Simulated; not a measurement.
# Li4Ir4Si4, r2SCAN: a self-consistent calculation at fixed positions

Program: an electronic-structure code (development build), plane waves with its own PAW datasets. The cell is a known structure type with other elements put in, at an estimated volume. It was generated, and needn't be a real material.

## Input

Lengths are in Å, energies in eV and positions fractional. Keys for the starting density, mixing and convergence are left out.

```yaml
crystal:
  lattice:
    - [0.0, 4.964941, 3.317193]
    - [0.0, -4.964941, 3.317193]
    - [5.676543, 0.0, -3.317193]
  atoms:
    - { symbol: Li, position: [0.5, 0.5, 0.0] }
    - { symbol: Li, position: [0.0, 0.5, 0.5] }
    - { symbol: Li, position: [0.0, 0.5, 0.0] }
    - { symbol: Li, position: [0.0, 0.0, 0.5] }
    - { symbol: Ir, position: [0.50734, 0.25734, 0.51468] }
    - { symbol: Ir, position: [0.24266, 0.99266, 0.98532] }
    - { symbol: Ir, position: [0.49266, 0.74266, 0.48532] }
    - { symbol: Ir, position: [0.75734, 0.00734, 0.01468] }
    - { symbol: Si, position: [0.198, 0.302, 0.25] }
    - { symbol: Si, position: [0.552, 0.948, 0.25] }
    - { symbol: Si, position: [0.802, 0.698, 0.75] }
    - { symbol: Si, position: [0.448, 0.052, 0.75] }
kpoints:
  mp_grid: { grid: [4, 4, 3], shift: [0.5, 0.5, 0.5] }
magnetization:
  spin_polarized: false
scf:
  occupations: { method: fermi_dirac }
  lower_state_search: "off"
hamiltonian:
  pseudopotentials: { kind: paw }
  xc: r2scan
basis:
  ecutwfc: 500
```

## Result

- Free energy: -51178.5328 eV per cell, -4264.8777 eV per atom (its zero depends on the PAW datasets)
- Energy extrapolated to zero smearing: -51178.4736 eV per cell
- Valence electrons: 96
- k-points at the start of the run: 16
- Spin: not polarised

Electrons near each atom are the smooth valence density's integral over a sphere (radii in Å: Li 1.40, Ir 1.40, Si 1.40). The spheres may overlap, only waves up to 11 Å⁻¹ are summed, and the values aren't ionic charges.

| Atom | Electrons |
|---|---|
| Li 1 | 2.77 |
| Li 2 | 2.77 |
| Li 3 | 2.77 |
| Li 4 | 2.77 |
| Ir 5 | 16.47 |
| Ir 6 | 16.47 |
| Ir 7 | 16.47 |
| Ir 8 | 16.47 |
| Si 9 | 4.39 |
| Si 10 | 4.38 |
| Si 11 | 4.39 |
| Si 12 | 4.38 |

Long-wave Fourier components of the smooth valence density, as its integral over the cell times exp(-iG·r), in electrons:

| h k l | d, Å | Re | Im |
|---|---|---|---|
| 0 1 0 | 4.962 | 24.9 | 0.00 |
| 0 1 -1 | 4.962 | 24.9 | 0.00 |
| 1 0 0 | 4.962 | -24.9 | 0.00 |
| 1 0 -1 | 4.962 | 24.9 | 0.00 |
| 1 -1 1 | 3.737 | 8.96 | 0.00 |
| 1 -1 -1 | 3.737 | -8.96 | 0.00 |
| 0 1 1 | 3.121 | 18.1 | 0.00 |
| 0 1 -2 | 3.121 | 18.2 | 0.00 |
| 1 0 1 | 3.121 | 18.1 | 0.00 |
| 1 0 -2 | 3.121 | -18.2 | 0.00 |
| 1 -2 0 | 2.866 | 19.4 | 0.00 |
| 1 -2 1 | 2.866 | -19.4 | 0.00 |
| 2 -1 0 | 2.866 | -19.4 | 0.00 |
| 2 -1 -1 | 2.866 | -19.4 | 0.00 |

This state isn't known to be the ground state.
